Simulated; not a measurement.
# Cr8Te8, PBE: a self-consistent calculation at fixed positions

Program: an electronic-structure code (development build), plane waves with its own PAW datasets. The cell is strained, with displaced atoms. It was generated, and needn't be a real material.

## Input

Lengths are in Å, energies in eV and positions fractional. Keys for the starting density, mixing and convergence are left out.

```yaml
crystal:
  lattice:
    - [6.287348, -0.013454, 0.045319]
    - [-0.01251, 5.533945, 0.072849]
    - [0.053631, 0.092716, 7.251608]
  atoms:
    - { symbol: Cr, position: [0.194943, 0.002371, 0.118995] }
    - { symbol: Cr, position: [0.196713, 0.998044, 0.627463] }
    - { symbol: Cr, position: [0.803602, 0.011844, 0.377164] }
    - { symbol: Cr, position: [0.820973, 0.995524, 0.881197] }
    - { symbol: Cr, position: [0.696219, 0.498691, 0.375328] }
    - { symbol: Cr, position: [0.69114, 0.500709, 0.885542] }
    - { symbol: Cr, position: [0.295342, 0.501466, 0.122138] }
    - { symbol: Cr, position: [0.302292, 0.508934, 0.624105] }
    - { symbol: Te, position: [0.572086, 0.234337, 0.118147] }
    - { symbol: Te, position: [0.574157, 0.226888, 0.618627] }
    - { symbol: Te, position: [0.428485, 0.767617, 0.373121] }
    - { symbol: Te, position: [0.433235, 0.75744, 0.880068] }
    - { symbol: Te, position: [0.076855, 0.263606, 0.383054] }
    - { symbol: Te, position: [0.083518, 0.271716, 0.875918] }
    - { symbol: Te, position: [0.917627, 0.730526, 0.113158] }
    - { symbol: Te, position: [0.929444, 0.733111, 0.627475] }
kpoints:
  mp_grid: { grid: [3, 3, 3], shift: [0.0, 0.5, 0.0] }
magnetization:
  spin_polarized: false
scf:
  occupations: { method: fermi_dirac }
  lower_state_search: "off"
hamiltonian:
  pseudopotentials: { kind: paw }
  xc: pbe
basis:
  ecutwfc: 420
```

## Result

- Free energy: -82849.3597 eV per cell, -5178.0850 eV per atom (its zero depends on the PAW datasets)
- Energy extrapolated to zero smearing: -82848.9378 eV per cell
- Valence electrons: 240
- k-points at the start of the run: 14
- Spin: not polarised

Electrons near each atom are the smooth valence density's integral over a sphere (radii in Å: Cr 1.40, Te 1.40). The spheres may overlap, only waves up to 11 Å⁻¹ are summed, and the values aren't ionic charges.

| Atom | Electrons |
|---|---|
| Cr 1 | 14.10 |
| Cr 2 | 14.21 |
| Cr 3 | 14.14 |
| Cr 4 | 14.26 |
| Cr 5 | 14.13 |
| Cr 6 | 14.34 |
| Cr 7 | 14.18 |
| Cr 8 | 14.15 |
| Te 9 | 14.66 |
| Te 10 | 14.58 |
| Te 11 | 14.63 |
| Te 12 | 14.74 |
| Te 13 | 14.68 |
| Te 14 | 14.69 |
| Te 15 | 14.69 |
| Te 16 | 14.65 |

Long-wave Fourier components of the smooth valence density, as its integral over the cell times exp(-iG·r), in electrons:

| h k l | d, Å | Re | Im |
|---|---|---|---|
| 0 0 1 | 7.249 | 2.31 | 0.76 |
| 1 0 0 | 6.287 | 0.54 | -0.83 |
| 0 1 0 | 5.532 | -0.69 | 0.26 |
| 1 0 1 | 4.784 | 2.16 | 2.30 |
| 1 0 -1 | 4.715 | -1.39 | -1.41 |
| 0 1 1 | 4.454 | -3.24 | 1.94 |
| 0 1 -1 | 4.344 | 0.14 | 1.73 |
| 1 -1 0 | 4.163 | 22.6 | 0.83 |
| 1 1 0 | 4.144 | 21.3 | -0.11 |
| 1 1 1 | 3.643 | -2.34 | 0.36 |
| 1 -1 -1 | 3.626 | 3.16 | -3.03 |
| 0 0 2 | 3.625 | 8.31 | 0.06 |
| 1 -1 1 | 3.595 | 4.60 | 0.42 |
| 1 1 -1 | 3.553 | 0.48 | 0.09 |

This state isn't known to be the ground state.
